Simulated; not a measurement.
# La4S8Cu4, PBE: a self-consistent calculation at fixed positions

Program: an electronic-structure code (development build), plane waves with its own PAW datasets. The cell is a known structure type with other elements put in, then strained and with its atoms displaced. It was generated, and needn't be a real material.

## Input

Lengths are in Å, energies in eV and positions fractional. Keys for the starting density, mixing and convergence are left out.

```yaml
crystal:
  lattice:
    - [6.280482, 0.002132, -0.105356]
    - [0.002551, 7.508596, -0.022026]
    - [-0.755492, -0.021301, 7.321126]
  atoms:
    - { symbol: La, position: [0.352232, 0.026416, 0.219501] }
    - { symbol: La, position: [0.657048, 0.524337, 0.277662] }
    - { symbol: La, position: [0.631649, 0.96391, 0.774209] }
    - { symbol: La, position: [0.36695, 0.482749, 0.724585] }
    - { symbol: S, position: [0.120342, 0.392583, 0.283247] }
    - { symbol: S, position: [0.882027, 0.893987, 0.226917] }
    - { symbol: S, position: [0.877366, 0.606897, 0.739334] }
    - { symbol: S, position: [0.138779, 0.102508, 0.78245] }
    - { symbol: Cu, position: [0.063001, 0.66367, 0.055863] }
    - { symbol: Cu, position: [0.936296, 0.148968, 0.45753] }
    - { symbol: Cu, position: [0.926669, 0.333628, 0.957289] }
    - { symbol: Cu, position: [0.073383, 0.834457, 0.559176] }
    - { symbol: S, position: [0.585415, 0.28217, 0.990739] }
    - { symbol: S, position: [0.418517, 0.752984, 0.49882] }
    - { symbol: S, position: [0.397243, 0.724337, 0.002285] }
    - { symbol: S, position: [0.59725, 0.233978, 0.502156] }
kpoints:
  mp_grid: { grid: [3, 3, 3], shift: [0.0, 0.0, 0.0] }
magnetization:
  spin_polarized: false
scf:
  occupations: { method: fermi_dirac, width: 0.0177 }
  lower_state_search: "off"
hamiltonian:
  pseudopotentials: { kind: paw }
  xc: pbe
basis:
  ecutwfc: 420
```

## Result

- Free energy: -58739.2875 eV per cell, -3671.2055 eV per atom (its zero depends on the PAW datasets)
- Energy extrapolated to zero smearing: -58739.2875 eV per cell
- Valence electrons: 168
- k-points at the start of the run: 14
- Spin: not polarised

Electrons near each atom are the smooth valence density's integral over a sphere (radii in Å: La 1.40, S 1.32, Cu 1.40). The spheres may overlap, only waves up to 11 Å⁻¹ are summed, and the values aren't ionic charges.

| Atom | Electrons |
|---|---|
| La 1 | 8.13 |
| La 2 | 8.16 |
| La 3 | 8.15 |
| La 4 | 8.24 |
| S 5 | 5.25 |
| S 6 | 5.27 |
| S 7 | 5.27 |
| S 8 | 5.24 |
| Cu 9 | 18.52 |
| Cu 10 | 18.45 |
| Cu 11 | 18.46 |
| Cu 12 | 18.40 |
| S 13 | 5.54 |
| S 14 | 5.52 |
| S 15 | 5.54 |
| S 16 | 5.48 |

Long-wave Fourier components of the smooth valence density, as its integral over the cell times exp(-iG·r), in electrons:

| h k l | d, Å | Re | Im |
|---|---|---|---|
| 0 1 0 | 7.508 | 0.06 | 1.94 |
| 0 0 1 | 7.307 | 0.59 | 0.79 |
| 1 0 0 | 6.237 | 41.0 | -0.14 |
| 0 1 -1 | 5.252 | -28.9 | -1.79 |
| 0 1 1 | 5.222 | -30.3 | 0.32 |
| 1 0 -1 | 5.051 | -0.23 | 2.76 |
| 1 1 0 | 4.798 | 24.0 | -1.05 |
| 1 -1 0 | 4.797 | -20.5 | -2.23 |
| 1 0 1 | 4.487 | 0.88 | -1.18 |
| 1 1 -1 | 4.199 | -23.8 | -2.85 |
| 1 -1 -1 | 4.183 | -24.2 | -2.41 |
| 1 -1 1 | 3.857 | -33.7 | -1.48 |
| 1 1 1 | 3.845 | -33.0 | 0.79 |
| 0 2 0 | 3.754 | -17.6 | -1.66 |

This state isn't known to be the ground state.
